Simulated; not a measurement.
# Au4I4, PBE: a self-consistent calculation at fixed positions

Program: an electronic-structure code (development build), plane waves with its own PAW datasets. The cell is disordered. It was generated, and needn't be a real material.

## Input

Lengths are in Å, energies in eV and positions fractional. Keys for the starting density, mixing and convergence are left out.

```yaml
crystal:
  lattice:
    - [7.270448, -0.047136, 0.138122]
    - [1.295134, 5.910837, 0.486132]
    - [0.511615, 0.452504, 6.575318]
  atoms:
    - { symbol: Au, position: [0.517076, 0.263277, 0.729409] }
    - { symbol: Au, position: [0.479752, 0.807146, 0.534689] }
    - { symbol: Au, position: [0.810052, 0.929197, 0.063806] }
    - { symbol: Au, position: [0.960103, 0.704447, 0.523202] }
    - { symbol: I, position: [0.724803, 0.408278, 0.270139] }
    - { symbol: I, position: [0.176401, 0.369434, 0.094714] }
    - { symbol: I, position: [0.383357, 0.821927, 0.035412] }
    - { symbol: I, position: [0.087491, 0.146744, 0.687528] }
kpoints:
  mp_grid: { grid: [3, 3, 3], shift: [0.5, 0.5, 0.5] }
magnetization:
  spin_polarized: false
scf:
  occupations: { method: fermi_dirac }
  lower_state_search: "off"
hamiltonian:
  pseudopotentials: { kind: paw }
  xc: pbe
basis:
  ecutwfc: 420
```

## Result

- Free energy: -82642.9668 eV per cell, -10330.3709 eV per atom (its zero depends on the PAW datasets)
- Energy extrapolated to zero smearing: -82642.8625 eV per cell
- Valence electrons: 144
- k-points at the start of the run: 14
- Spin: not polarised

Electrons near each atom are the smooth valence density's integral over a sphere (radii in Å: Au 1.40, I 1.40). The spheres may overlap, only waves up to 11 Å⁻¹ are summed, and the values aren't ionic charges.

| Atom | Electrons |
|---|---|
| Au 1 | 17.51 |
| Au 2 | 17.51 |
| Au 3 | 17.51 |
| Au 4 | 17.50 |
| I 5 | 14.90 |
| I 6 | 14.96 |
| I 7 | 14.91 |
| I 8 | 14.90 |

Long-wave Fourier components of the smooth valence density, as its integral over the cell times exp(-iG·r), in electrons:

| h k l | d, Å | Re | Im |
|---|---|---|---|
| 1 0 0 | 7.097 | -5.13 | 3.27 |
| 0 0 1 | 6.509 | -0.62 | 3.65 |
| 0 1 0 | 5.873 | 7.74 | 4.96 |
| 1 1 0 | 5.037 | -8.62 | -3.67 |
| 1 0 1 | 4.958 | 13.4 | -13.9 |
| 0 1 1 | 4.718 | 20.7 | 4.23 |
| 1 0 -1 | 4.651 | -16.1 | 0.51 |
| 1 1 1 | 4.361 | -4.48 | 10.5 |
| 1 -1 0 | 4.143 | 2.42 | 3.33 |
| 0 1 -1 | 4.073 | -3.60 | -26.4 |
| 1 1 -1 | 3.689 | 6.41 | 9.39 |
| 1 -1 -1 | 3.604 | -3.86 | 15.7 |
| 2 0 0 | 3.549 | 16.5 | 4.48 |
| 1 -1 1 | 3.395 | 13.5 | 32.5 |

This state isn't known to be the ground state.
